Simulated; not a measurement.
# Fe2V4O8, PBE +U: a self-consistent calculation at fixed positions

Program: an electronic-structure code (development build), plane waves with its own PAW datasets. The cell is strained, with displaced atoms. It was generated, and needn't be a real material.

## Input

Lengths are in Å, energies in eV and positions fractional. Keys for the starting density, mixing and convergence are left out.

```yaml
crystal:
  lattice:
    - [-0.008211, 4.215584, 4.222203]
    - [4.217301, 0.000578, 4.213413]
    - [4.218927, 4.208421, -0.001048]
  atoms:
    - { symbol: Fe, position: [0.011453, 0.007506, 0.986927], spin: 4.0 }
    - { symbol: Fe, position: [0.250407, 0.261242, 0.241123], spin: 4.0 }
    - { symbol: V, position: [0.644854, 0.627572, 0.626601], spin: 2.0 }
    - { symbol: V, position: [0.143736, 0.617069, 0.626089], spin: 2.0 }
    - { symbol: V, position: [0.622862, 0.627412, 0.116782], spin: 2.0 }
    - { symbol: V, position: [0.616214, 0.109797, 0.634433], spin: 2.0 }
    - { symbol: O, position: [0.376474, 0.403494, 0.384428] }
    - { symbol: O, position: [0.413271, 0.859408, 0.848402] }
    - { symbol: O, position: [0.382868, 0.385135, 0.836091] }
    - { symbol: O, position: [0.868934, 0.410226, 0.873354] }
    - { symbol: O, position: [0.825044, 0.396592, 0.372376] }
    - { symbol: O, position: [0.862199, 0.863815, 0.877634] }
    - { symbol: O, position: [0.382317, 0.848514, 0.387396] }
    - { symbol: O, position: [0.884028, 0.865034, 0.387503] }
kpoints:
  mp_grid: { grid: [4, 4, 4], shift: [0.0, 0.0, 0.5] }
magnetization:
  spin_polarized: true
scf:
  occupations: { method: methfessel_paxton, width: 0.0351 }
hamiltonian:
  pseudopotentials: { kind: paw }
  xc: pbe
  hubbard:
    projectors: all-electron-ortho-atomic
    sites:
      - { species: Fe, l: d, u_eff: 2.22 }
      - { species: V, l: d, u_eff: 2.14 }
basis:
  ecutwfc: 420
```

## Result

- Free energy: -25148.6453 eV per cell, -1796.3318 eV per atom (its zero depends on the PAW datasets)
- Energy extrapolated to zero smearing: -25148.6453 eV per cell
- Valence electrons: 132
- k-points at the start of the run: 32
- Spin: collinear
- Total spin moment of the cell: about 0.0 μB

Electrons near each atom are the smooth valence density's integral over a sphere (radii in Å: Fe 1.40, V 1.40, O 0.95). The spheres may overlap, only waves up to 11 Å⁻¹ are summed, and the values aren't ionic charges. The spin moments are the program's own, from other spheres that don't overlap.

| Atom | Electrons | Spin moment, μB |
|---|---|---|
| Fe 1 | 15.83 | 3.15 |
| Fe 2 | 15.58 | 3.19 |
| V 3 | 12.77 | -1.45 |
| V 4 | 13.00 | -1.41 |
| V 5 | 13.00 | -1.42 |
| V 6 | 12.73 | -1.48 |
| O 7 | 5.80 | 0.04 |
| O 8 | 5.84 | 0.05 |
| O 9 | 5.80 | 0.06 |
| O 10 | 5.81 | 0.03 |
| O 11 | 5.75 | 0.06 |
| O 12 | 5.76 | 0.05 |
| O 13 | 5.75 | 0.04 |
| O 14 | 5.75 | 0.05 |

Long-wave Fourier components of the smooth valence density, as the integral over the cell of the density times exp(-iG·r), in electrons:

| h k l | d, Å | Re | Im |
|---|---|---|---|
| 1 0 0 | 4.879 | -4.59 | 2.51 |
| 0 0 1 | 4.868 | -2.11 | 5.49 |
| 1 1 1 | 4.867 | -3.27 | -7.07 |
| 0 1 0 | 4.866 | -5.42 | 5.24 |
| 0 1 1 | 4.222 | -0.10 | 0.45 |
| 1 1 0 | 4.218 | -1.68 | -0.52 |
| 1 0 1 | 4.212 | 1.22 | -0.12 |
| 1 0 -1 | 2.988 | 23.2 | 1.48 |
| 1 -1 0 | 2.984 | 23.6 | 1.23 |
| 2 1 1 | 2.983 | 23.7 | 2.23 |
| 1 2 1 | 2.981 | 23.7 | 0.83 |
| 1 1 2 | 2.979 | 23.1 | 1.82 |
| 0 1 -1 | 2.978 | 22.9 | -3.65 |
| 1 -1 -1 | 2.548 | 21.3 | 19.3 |

This state isn't known to be the ground state.
